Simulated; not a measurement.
# OV, BLYP: a self-consistent calculation at fixed positions

Program: an electronic-structure code (development build), plane waves with its own PAW datasets. The cell matches entry 1539156 of the Crystallography Open Database, at 1.045 times its volume per atom.

## Input

Lengths are in Å, energies in eV and positions fractional. Keys for the starting density, mixing and convergence are left out.

```yaml
crystal:
  lattice:
    - [0.0, 2.063857, 2.063857]
    - [2.063857, 0.0, 2.063857]
    - [2.063857, 2.063857, 0.0]
  atoms:
    - { symbol: O, position: [0.0, 0.0, 0.0] }
    - { symbol: V, position: [0.5, 0.5, 0.5] }
kpoints:
  mp_grid: { grid: [7, 7, 7], shift: [0.0, 0.0, 0.0] }
magnetization:
  spin_polarized: false
scf:
  occupations: { method: gaussian, width: 0.0449 }
  lower_state_search: "off"
hamiltonian:
  pseudopotentials: { kind: paw }
  xc: blyp
basis:
  ecutwfc: 420
```

## Result

- Free energy: -3488.7395 eV per cell, -1744.3697 eV per atom (its zero depends on the PAW datasets)
- Energy extrapolated to zero smearing: -3488.7387 eV per cell
- Valence electrons: 19
- k-points at the start of the run: 20
- Spin: not polarised

Electrons near each atom are the smooth valence density's integral over a sphere (radii in Å: O 0.95, V 1.40). The spheres may overlap, only waves up to 11 Å⁻¹ are summed, and the values aren't ionic charges.

| Atom | Electrons |
|---|---|
| O 1 | 5.86 |
| V 2 | 12.92 |

Long-wave Fourier components of the smooth valence density, as its integral over the cell times exp(-iG·r), in electrons:

| h k l | d, Å | Re | Im |
|---|---|---|---|
| 0 0 1 | 2.383 | -3.25 | 0.00 |
| 0 1 0 | 2.383 | -3.25 | 0.00 |
| 1 0 0 | 2.383 | -3.25 | 0.00 |
| 1 1 1 | 2.383 | -3.25 | 0.00 |
| 0 1 1 | 2.064 | 9.16 | 0.00 |
| 1 0 1 | 2.064 | 9.16 | 0.00 |
| 1 1 0 | 2.064 | 9.16 | 0.00 |
| 0 1 -1 | 1.459 | 5.31 | 0.00 |
| 1 0 -1 | 1.459 | 5.31 | 0.00 |
| 1 1 2 | 1.459 | 5.31 | 0.00 |
| 1 2 1 | 1.459 | 5.31 | 0.00 |
| 1 -1 0 | 1.459 | 5.31 | 0.00 |
| 2 1 1 | 1.459 | 5.31 | 0.00 |
| 0 1 2 | 1.245 | -1.35 | 0.00 |

This state isn't known to be the ground state.
